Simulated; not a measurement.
# Ca3Al7Ag2, PBE: a self-consistent calculation at fixed positions

Program: an electronic-structure code (development build), plane waves with its own PAW datasets. The cell is disordered. It was generated, and needn't be a real material.

## Input

Lengths are in Å, energies in eV and positions fractional. Keys for the starting density, mixing and convergence are left out.

```yaml
crystal:
  lattice:
    - [6.687294, 0.517033, -0.096786]
    - [-0.94977, 7.275559, -0.843295]
    - [0.328238, 0.888252, 5.275835]
  atoms:
    - { symbol: Ca, position: [0.703029, 0.404732, 0.907927] }
    - { symbol: Ca, position: [0.960929, 0.761639, 0.065064] }
    - { symbol: Al, position: [0.646746, 0.153387, 0.50818] }
    - { symbol: Al, position: [0.38523, 0.659288, 0.809989] }
    - { symbol: Al, position: [0.373426, 0.88948, 0.441086] }
    - { symbol: Al, position: [0.084423, 0.617991, 0.537475] }
    - { symbol: Al, position: [0.199631, 0.456093, 0.143675] }
    - { symbol: Al, position: [0.942667, 0.989065, 0.642178] }
    - { symbol: Al, position: [0.60845, 0.022575, 0.076115] }
    - { symbol: Ca, position: [0.292765, 0.176065, 0.797583] }
    - { symbol: Ag, position: [0.617742, 0.589886, 0.402816] }
    - { symbol: Ag, position: [0.968377, 0.156908, 0.199096] }
kpoints:
  mp_grid: { grid: [3, 3, 4], shift: [0.5, 0.0, 0.5] }
magnetization:
  spin_polarized: false
scf:
  occupations: { method: fermi_dirac }
  lower_state_search: "off"
hamiltonian:
  pseudopotentials: { kind: paw }
  xc: pbe
basis:
  ecutwfc: 420
```

## Result

- Free energy: -24391.5210 eV per cell, -2032.6268 eV per atom (its zero depends on the PAW datasets)
- Energy extrapolated to zero smearing: -24391.4178 eV per cell
- Valence electrons: 89
- k-points at the start of the run: 18
- Spin: not polarised

Electrons near each atom are the smooth valence density's integral over a sphere (radii in Å: Ca 1.40, Al 1.40, Ag 1.40). The spheres may overlap, only waves up to 11 Å⁻¹ are summed, and the values aren't ionic charges.

| Atom | Electrons |
|---|---|
| Ca 1 | 8.55 |
| Ca 2 | 8.62 |
| Al 3 | 2.20 |
| Al 4 | 2.12 |
| Al 5 | 2.08 |
| Al 6 | 2.06 |
| Al 7 | 2.10 |
| Al 8 | 2.06 |
| Al 9 | 2.08 |
| Ca 10 | 8.63 |
| Ag 11 | 18.03 |
| Ag 12 | 18.20 |

Long-wave Fourier components of the smooth valence density, as its integral over the cell times exp(-iG·r), in electrons:

| h k l | d, Å | Re | Im |
|---|---|---|---|
| 0 1 0 | 7.368 | -5.31 | -7.02 |
| 1 0 0 | 6.686 | 6.13 | 14.8 |
| 0 0 1 | 5.345 | 4.94 | -15.7 |
| 1 -1 0 | 5.088 | 22.7 | -3.62 |
| 1 1 0 | 4.825 | 13.6 | -21.2 |
| 0 1 1 | 4.425 | 10.7 | -11.0 |
| 1 0 1 | 4.307 | 28.9 | -15.3 |
| 0 1 -1 | 4.235 | 5.92 | -9.41 |
| 1 0 -1 | 4.054 | 4.88 | 10.0 |
| 1 1 1 | 3.723 | -11.0 | -2.06 |
| 1 -1 1 | 3.714 | 9.51 | -13.7 |
| 0 2 0 | 3.684 | -5.22 | -26.0 |
| 1 -1 -1 | 3.658 | -22.9 | 5.01 |
| 1 1 -1 | 3.455 | 11.5 | 21.9 |

This state isn't known to be the ground state.
